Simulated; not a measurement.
# V4Ag2Sb2, PBE with spin-orbit coupling: a self-consistent calculation at fixed positions

Program: an electronic-structure code (development build), plane waves with its own PAW datasets. The cell is a known structure type with other elements put in, at an estimated volume. It was generated, and needn't be a real material.

## Input

Lengths are in Å, energies in eV and positions fractional. Keys for the starting density, mixing and convergence are left out.

```yaml
crystal:
  lattice:
    - [4.421217, 3.760319, 0.0]
    - [4.421217, -3.760319, 0.0]
    - [0.0, 0.0, -5.493691]
  atoms:
    - { symbol: V, position: [0.6752, 0.9706, 0.75] }
    - { symbol: V, position: [0.3248, 0.0294, 0.25] }
    - { symbol: V, position: [0.9706, 0.6752, 0.25] }
    - { symbol: V, position: [0.0294, 0.3248, 0.75] }
    - { symbol: Ag, position: [0.5, 0.5, 0.0] }
    - { symbol: Ag, position: [0.5, 0.5, 0.5] }
    - { symbol: Sb, position: [0.2127, 0.7873, 0.75] }
    - { symbol: Sb, position: [0.7873, 0.2127, 0.25] }
kpoints:
  mp_grid: { grid: [3, 3, 4], shift: [0.5, 0.5, 0.0] }
magnetization:
  noncollinear: true
  spin_orbit: true
scf:
  occupations: { method: fermi_dirac, width: 0.1201 }
hamiltonian:
  pseudopotentials: { kind: paw_fr }
  xc: pbe
basis:
  ecutwfc: 420
```

## Result

- Free energy: -39802.2533 eV per cell, -4975.2817 eV per atom (its zero depends on the PAW datasets)
- Energy extrapolated to zero smearing: -39801.9231 eV per cell
- Valence electrons: 120
- k-points at the start of the run: 12
- Spin: spinor wavefunctions, with every site's spin moment under 0.01 μB

Electrons near each atom are the smooth valence density's integral over a sphere (radii in Å: V 1.40, Ag 1.40, Sb 1.40). The spheres may overlap, only waves up to 11 Å⁻¹ are summed, and the values aren't ionic charges.

| Atom | Electrons |
|---|---|
| V 1 | 11.57 |
| V 2 | 11.57 |
| V 3 | 11.57 |
| V 4 | 11.57 |
| Ag 5 | 18.21 |
| Ag 6 | 18.21 |
| Sb 7 | 13.18 |
| Sb 8 | 13.18 |

Long-wave Fourier components of the smooth valence density, as its integral over the cell times exp(-iG·r), in electrons:

| h k l | d, Å | Re | Im |
|---|---|---|---|
| 0 1 0 | 5.729 | -15.8 | 0.00 |
| 1 0 0 | 5.729 | -15.8 | 0.00 |
| 1 1 0 | 4.421 | 28.8 | 0.00 |
| 0 1 1 | 3.965 | -7.02 | 0.00 |
| 0 1 -1 | 3.965 | 7.02 | 0.00 |
| 1 0 1 | 3.965 | 7.02 | 0.00 |
| 1 0 -1 | 3.965 | -7.02 | 0.00 |
| 1 -1 0 | 3.760 | -0.37 | 0.00 |
| 1 -1 1 | 3.103 | -24.2 | 0.00 |
| 1 -1 -1 | 3.103 | 24.2 | 0.00 |
| 0 2 0 | 2.864 | 14.7 | 0.00 |
| 2 0 0 | 2.864 | 14.7 | 0.00 |
| 0 0 2 | 2.747 | -23.7 | 0.00 |
| 1 2 0 | 2.744 | -37.7 | 0.00 |

A later search on this cell and these settings reached a state 267 meV per atom lower, so the state above isn't the ground state.
